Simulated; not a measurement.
# Mg2Pb2Li4, LDA: a self-consistent calculation at fixed positions

Program: an electronic-structure code (development build), plane waves with its own PAW datasets. The cell is strained, with displaced atoms. It was generated, and needn't be a real material.

## Input

Lengths are in Å, energies in eV and positions fractional. Keys for the starting density, mixing and convergence are left out.

```yaml
crystal:
  lattice:
    - [-3.387521, 0.005973, 3.396889]
    - [3.377541, -0.00662, 3.386909]
    - [-0.012593, 6.77613, -0.000646]
  atoms:
    - { symbol: Mg, position: [0.980858, 0.9749, 0.997236] }
    - { symbol: Mg, position: [0.475231, 0.477501, 0.471657] }
    - { symbol: Pb, position: [0.964159, 0.988972, 0.479753] }
    - { symbol: Pb, position: [0.461043, 0.51772, 0.031039] }
    - { symbol: Li, position: [0.923542, 0.553841, 0.230454] }
    - { symbol: Li, position: [0.508993, 0.878847, 0.714872] }
    - { symbol: Li, position: [0.034173, 0.582395, 0.697127] }
    - { symbol: Li, position: [0.531123, 0.999205, 0.246955] }
kpoints:
  mp_grid: { grid: [4, 4, 3], shift: [0.0, 0.0, 0.5] }
magnetization:
  spin_polarized: false
scf:
  occupations: { method: fermi_dirac }
  lower_state_search: "off"
hamiltonian:
  pseudopotentials: { kind: paw }
  xc: lda
basis:
  ecutwfc: 420
```

## Result

- Free energy: -27815.7304 eV per cell, -3476.9663 eV per atom (its zero depends on the PAW datasets)
- Energy extrapolated to zero smearing: -27815.6856 eV per cell
- Valence electrons: 60
- k-points at the start of the run: 26
- Spin: not polarised

Electrons near each atom are the smooth valence density's integral over a sphere (radii in Å: Mg 1.40, Pb 1.40, Li 1.40). The spheres may overlap, only waves up to 11 Å⁻¹ are summed, and the values aren't ionic charges.

| Atom | Electrons |
|---|---|
| Mg 1 | 8.84 |
| Mg 2 | 8.92 |
| Pb 3 | 12.22 |
| Pb 4 | 12.19 |
| Li 5 | 2.92 |
| Li 6 | 2.78 |
| Li 7 | 2.85 |
| Li 8 | 2.89 |

Long-wave Fourier components of the smooth valence density, as the integral over the cell of the density times exp(-iG·r), in electrons:

| h k l | d, Å | Re | Im |
|---|---|---|---|
| 0 0 1 | 6.776 | -1.06 | -5.57 |
| 1 0 0 | 4.797 | -0.20 | 0.70 |
| 0 1 0 | 4.783 | -0.21 | 5.72 |
| 1 0 1 | 3.920 | -1.50 | 0.27 |
| 0 1 -1 | 3.913 | -1.54 | 0.39 |
| 1 0 -1 | 3.911 | -4.18 | -4.18 |
| 0 1 1 | 3.903 | -4.84 | 3.87 |
| 1 1 0 | 3.392 | 23.9 | 7.99 |
| 0 0 2 | 3.388 | 23.1 | -0.87 |
| 1 -1 0 | 3.382 | 24.6 | 3.87 |
| 1 1 -1 | 3.033 | -0.11 | 1.03 |
| 1 1 1 | 3.033 | 1.68 | -3.90 |
| 1 -1 1 | 3.031 | -0.79 | -2.54 |
| 1 -1 -1 | 3.022 | 1.40 | 4.04 |

This state isn't known to be the ground state.
